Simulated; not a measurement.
# Au2Pb4, r2SCAN with spin-orbit coupling: a self-consistent calculation at fixed positions

Program: an electronic-structure code (development build), plane waves with its own PAW datasets. The cell is strained, with displaced atoms. It was generated, and needn't be a real material.

## Input

Lengths are in Å, energies in eV and positions fractional. Keys for the starting density, mixing and convergence are left out.

```yaml
crystal:
  lattice:
    - [0.034516, 0.012087, 5.821889]
    - [3.679267, -3.73023, 2.925469]
    - [3.698283, 3.783761, -2.880765]
  atoms:
    - { symbol: Au, position: [0.255826, 0.004538, 0.995126] }
    - { symbol: Au, position: [0.765181, 0.981821, 0.004349] }
    - { symbol: Pb, position: [0.693092, 0.476353, 0.845487] }
    - { symbol: Pb, position: [0.178177, 0.150879, 0.508115] }
    - { symbol: Pb, position: [0.337302, 0.493586, 0.174134] }
    - { symbol: Pb, position: [0.825071, 0.84856, 0.514109] }
kpoints:
  mp_grid: { grid: [4, 4, 4], shift: [0.0, 0.0, 0.5] }
magnetization:
  noncollinear: true
  spin_orbit: true
scf:
  occupations: { method: fermi_dirac }
hamiltonian:
  pseudopotentials: { kind: paw_fr }
  xc: r2scan
basis:
  ecutwfc: 500
```

## Result

- Free energy: -73827.1717 eV per cell, -12304.5286 eV per atom (its zero depends on the PAW datasets)
- Energy extrapolated to zero smearing: -73827.1323 eV per cell
- Valence electrons: 94
- k-points at the start of the run: 32
- Spin: spinor wavefunctions, with every site's spin moment under 0.01 μB

Electrons near each atom are the smooth valence density's integral over a sphere (radii in Å: Au 1.40, Pb 1.40). The spheres may overlap, only waves up to 11 Å⁻¹ are summed, and the values aren't ionic charges.

| Atom | Electrons |
|---|---|
| Au 1 | 17.83 |
| Au 2 | 17.82 |
| Pb 3 | 11.99 |
| Pb 4 | 11.99 |
| Pb 5 | 11.98 |
| Pb 6 | 11.99 |

Long-wave Fourier components of the smooth valence density, as its integral over the cell times exp(-iG·r), in electrons:

| h k l | d, Å | Re | Im |
|---|---|---|---|
| 0 0 1 | 5.306 | 21.4 | 0.90 |
| 0 1 0 | 5.231 | 22.9 | -0.68 |
| 1 0 0 | 4.614 | 1.10 | 0.72 |
| 1 1 0 | 4.597 | -0.94 | 0.10 |
| 1 1 -1 | 4.596 | -2.50 | 0.04 |
| 1 0 -1 | 4.543 | 2.48 | -0.91 |
| 0 1 -1 | 3.763 | 7.18 | -1.19 |
| 0 1 1 | 3.688 | 8.26 | 1.67 |
| 1 0 1 | 2.929 | -19.7 | 2.72 |
| 2 1 -1 | 2.911 | 6.10 | 2.31 |
| 1 1 1 | 2.907 | 20.7 | -1.41 |
| 1 1 -2 | 2.906 | -23.9 | -2.64 |
| 1 2 -1 | 2.894 | 17.5 | 1.85 |
| 1 -1 0 | 2.890 | 22.0 | -1.48 |

This state isn't known to be the ground state.
